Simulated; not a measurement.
# Co2O6Sr2, r2SCAN: a self-consistent calculation at fixed positions

Program: an electronic-structure code (development build), plane waves with its own PAW datasets. The cell is a known structure type with other elements put in, at an estimated volume. It was generated, and needn't be a real material.

## Input

Lengths are in Å, energies in eV and positions fractional. Keys for the starting density, mixing and convergence are left out.

```yaml
crystal:
  lattice:
    - [0.0, 3.89922497, 3.89922497]
    - [3.89922497, 0.0, 3.89922497]
    - [3.89922497, 3.89922497, 0.0]
  atoms:
    - { symbol: Co, position: [0.0, 0.0, 0.0], spin: 5.0 }
    - { symbol: Co, position: [0.5, 0.5, 0.5], spin: 5.0 }
    - { symbol: O, position: [0.75, 0.25, 0.25] }
    - { symbol: O, position: [0.25, 0.75, 0.75] }
    - { symbol: O, position: [0.25, 0.75, 0.25] }
    - { symbol: O, position: [0.75, 0.25, 0.75] }
    - { symbol: O, position: [0.25, 0.25, 0.75] }
    - { symbol: O, position: [0.75, 0.75, 0.25] }
    - { symbol: Sr, position: [0.25, 0.25, 0.25] }
    - { symbol: Sr, position: [0.75, 0.75, 0.75] }
kpoints:
  mp_grid: { grid: [4, 4, 4], shift: [0.0, 0.0, 0.0] }
magnetization:
  spin_polarized: true
scf:
  occupations: { method: fermi_dirac }
hamiltonian:
  pseudopotentials: { kind: paw }
  xc: r2scan
basis:
  ecutwfc: 500
```

## Result

- Free energy: -20788.4638 eV per cell, -2078.8464 eV per atom (its zero depends on the PAW datasets)
- Energy extrapolated to zero smearing: -20788.3742 eV per cell
- Valence electrons: 90
- k-points at the start of the run: 36 (the crystal's symmetry wasn't imposed)
- Spin: collinear
- Total spin moment of the cell: about 5.6 μB

Electrons near each atom are the smooth valence density's integral over a sphere (radii in Å: Co 1.39, O 0.95, Sr 1.40). The spheres may overlap, only waves up to 11 Å⁻¹ are summed, and the values aren't ionic charges. The spin moments are the program's own, from other spheres that don't overlap.

| Atom | Electrons | Spin moment, μB |
|---|---|---|
| Co 1 | 17.29 | 2.20 |
| Co 2 | 17.29 | 2.20 |
| O 3 | 5.65 | 0.14 |
| O 4 | 5.65 | 0.14 |
| O 5 | 5.65 | 0.14 |
| O 6 | 5.65 | 0.14 |
| O 7 | 5.65 | 0.14 |
| O 8 | 5.65 | 0.14 |
| Sr 9 | 8.02 | 0.01 |
| Sr 10 | 8.02 | 0.01 |

Long-wave Fourier components of the smooth valence density, as its integral over the cell times exp(-iG·r), in electrons:

| h k l | d, Å | Re | Im |
|---|---|---|---|
| 0 1 1 | 3.899 | 25.6 | 0.00 |
| 1 0 1 | 3.899 | 25.6 | 0.00 |
| 1 1 0 | 3.899 | 25.6 | 0.00 |
| 0 1 -1 | 2.757 | 23.3 | 0.00 |
| 1 0 -1 | 2.757 | 23.3 | 0.00 |
| 1 1 2 | 2.757 | 23.3 | 0.00 |
| 1 2 1 | 2.757 | 23.3 | 0.00 |
| 1 -1 0 | 2.757 | 23.3 | 0.00 |
| 2 1 1 | 2.757 | 23.3 | 0.00 |
| 1 0 2 | 2.351 | -0.03 | 0.00 |
| 1 1 -1 | 2.351 | -0.03 | 0.00 |
| 1 2 0 | 2.351 | -0.03 | 0.00 |
| 1 -1 1 | 2.351 | -0.03 | 0.00 |
| 2 0 1 | 2.351 | 0.03 | 0.00 |

This state isn't known to be the ground state.
